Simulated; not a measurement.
# MnCo2Si, PBE: a self-consistent calculation at fixed positions

Program: an electronic-structure code (development build), plane waves with its own PAW datasets. The cell is a known structure type with other elements put in, at an estimated volume. It was generated, and needn't be a real material.

## Input

Lengths are in Å, energies in eV and positions fractional. Keys for the starting density, mixing and convergence are left out.

```yaml
crystal:
  lattice:
    - [0.0, 2.753114, 2.753114]
    - [2.753114, 0.0, 2.753114]
    - [2.753114, 2.753114, 0.0]
  atoms:
    - { symbol: Mn, position: [0.0, 0.0, 0.0] }
    - { symbol: Co, position: [0.25, 0.25, 0.25] }
    - { symbol: Co, position: [0.75, 0.75, 0.75] }
    - { symbol: Si, position: [0.5, 0.5, 0.5] }
kpoints:
  mp_grid: { grid: [6, 6, 6], shift: [0.0, 0.0, 0.0] }
magnetization:
  spin_polarized: false
scf:
  occupations: { method: gaussian, width: 0.2999 }
  lower_state_search: "off"
hamiltonian:
  pseudopotentials: { kind: paw }
  xc: pbe
basis:
  ecutwfc: 420
```

## Result

- Free energy: -14787.4105 eV per cell, -3696.8526 eV per atom (its zero depends on the PAW datasets)
- Energy extrapolated to zero smearing: -14787.1675 eV per cell
- Valence electrons: 53
- k-points at the start of the run: 16
- Spin: not polarised

Electrons near each atom are the smooth valence density's integral over a sphere (radii in Å: Mn 1.40, Co 1.39, Si 1.40). The spheres may overlap, only waves up to 11 Å⁻¹ are summed, and the values aren't ionic charges.

| Atom | Electrons |
|---|---|
| Mn 1 | 15.15 |
| Co 2 | 17.39 |
| Co 3 | 17.39 |
| Si 4 | 3.99 |

Long-wave Fourier components of the smooth valence density, as its integral over the cell times exp(-iG·r), in electrons:

| h k l | d, Å | Re | Im |
|---|---|---|---|
| 0 0 1 | 3.179 | 9.54 | 0.00 |
| 0 1 0 | 3.179 | 9.54 | 0.00 |
| 1 0 0 | 3.179 | 9.54 | 0.00 |
| 1 1 1 | 3.179 | 9.54 | 0.00 |
| 0 1 1 | 2.753 | -13.4 | 0.00 |
| 1 0 1 | 2.753 | -13.4 | 0.00 |
| 1 1 0 | 2.753 | -13.4 | 0.00 |
| 0 1 -1 | 1.947 | 25.8 | 0.00 |
| 1 0 -1 | 1.947 | 25.8 | 0.00 |
| 1 1 2 | 1.947 | 25.8 | 0.00 |
| 1 2 1 | 1.947 | 25.8 | 0.00 |
| 1 -1 0 | 1.947 | 25.8 | 0.00 |
| 2 1 1 | 1.947 | 25.8 | 0.00 |
| 0 1 2 | 1.660 | 6.16 | 0.00 |

This state isn't known to be the ground state.
